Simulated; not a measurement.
# Se4Au2O10, r2SCAN: a self-consistent calculation at fixed positions

Program: an electronic-structure code (development build), plane waves with its own PAW datasets. The cell is a known structure type with other elements put in, at an estimated volume, with no exact symmetry. It was generated, and needn't be a real material.

## Input

Lengths are in Å, energies in eV and positions fractional. Keys for the starting density, mixing and convergence are left out.

```yaml
crystal:
  lattice:
    - [0.06146184, 5.60481484, 0.01646328]
    - [6.10833886, -2.73486878, 0.03014374]
    - [2.1843822, 0.0041828, -6.80114833]
  atoms:
    - { symbol: Se, position: [0.437068, 0.713286, 0.308943] }
    - { symbol: Se, position: [0.73511, 0.270646, 0.180618] }
    - { symbol: Se, position: [0.573086, 0.308252, 0.678659] }
    - { symbol: Se, position: [0.290983, 0.713974, 0.795655] }
    - { symbol: Au, position: [0.026006, 0.004291, 0.51841] }
    - { symbol: Au, position: [6.8e-05, 0.990022, 0.011276] }
    - { symbol: O, position: [0.636271, 0.73664, 0.511615] }
    - { symbol: O, position: [0.873972, 0.25726, 0.985599] }
    - { symbol: O, position: [0.330492, 0.250352, 0.488554] }
    - { symbol: O, position: [0.07404, 0.741603, 0.991998] }
    - { symbol: O, position: [0.450492, 0.015764, 0.22475] }
    - { symbol: O, position: [0.55616, 0.005873, 0.762049] }
    - { symbol: O, position: [0.640082, 0.756498, 0.119495] }
    - { symbol: O, position: [0.925981, 0.261652, 0.363081] }
    - { symbol: O, position: [0.363655, 0.263999, 0.860186] }
    - { symbol: O, position: [0.090784, 0.756675, 0.613841] }
kpoints:
  mp_grid: { grid: [4, 3, 3], shift: [0.5, 0.0, 0.5] }
magnetization:
  spin_polarized: false
scf:
  occupations: { method: gaussian, width: 0.2135 }
  lower_state_search: "off"
hamiltonian:
  pseudopotentials: { kind: paw }
  xc: r2scan
basis:
  ecutwfc: 500
```

## Result

- Free energy: -53903.5331 eV per cell, -3368.9708 eV per atom (its zero depends on the PAW datasets)
- Energy extrapolated to zero smearing: -53903.4927 eV per cell
- Valence electrons: 162
- k-points at the start of the run: 18
- Spin: not polarised

Electrons near each atom are the smooth valence density's integral over a sphere (radii in Å: Se 1.40, Au 1.40, O 0.95). The spheres may overlap, only waves up to 11 Å⁻¹ are summed, and the values aren't ionic charges.

| Atom | Electrons |
|---|---|
| Se 1 | 16.03 |
| Se 2 | 16.86 |
| Se 3 | 15.95 |
| Se 4 | 15.54 |
| Au 5 | 18.65 |
| Au 6 | 18.16 |
| O 7 | 5.63 |
| O 8 | 5.84 |
| O 9 | 5.78 |
| O 10 | 5.68 |
| O 11 | 5.76 |
| O 12 | 5.67 |
| O 13 | 5.84 |
| O 14 | 5.79 |
| O 15 | 5.82 |
| O 16 | 5.88 |

Long-wave Fourier components of the smooth valence density, as its integral over the cell times exp(-iG·r), in electrons:

| h k l | d, Å | Re | Im |
|---|---|---|---|
| 0 0 1 | 6.815 | 0.02 | 1.82 |
| 0 1 0 | 5.856 | 29.2 | 0.13 |
| 0 1 1 | 5.295 | 1.13 | -1.99 |
| 1 0 0 | 5.100 | -3.24 | -0.82 |
| 1 -1 0 | 5.011 | -2.01 | -0.61 |
| 1 0 1 | 4.354 | 29.2 | 5.22 |
| 1 -1 -1 | 4.322 | -35.7 | -0.53 |
| 0 1 -1 | 3.901 | 4.22 | 1.94 |
| 1 0 -1 | 3.858 | -8.31 | 7.33 |
| 1 -1 1 | 3.802 | 7.34 | 3.62 |
| 0 1 2 | 3.425 | 12.9 | -5.32 |
| 0 0 2 | 3.407 | 1.87 | -7.96 |
| 1 1 1 | 3.250 | -21.9 | 8.16 |
| 1 1 0 | 3.238 | 47.8 | -3.15 |

This state isn't known to be the ground state.
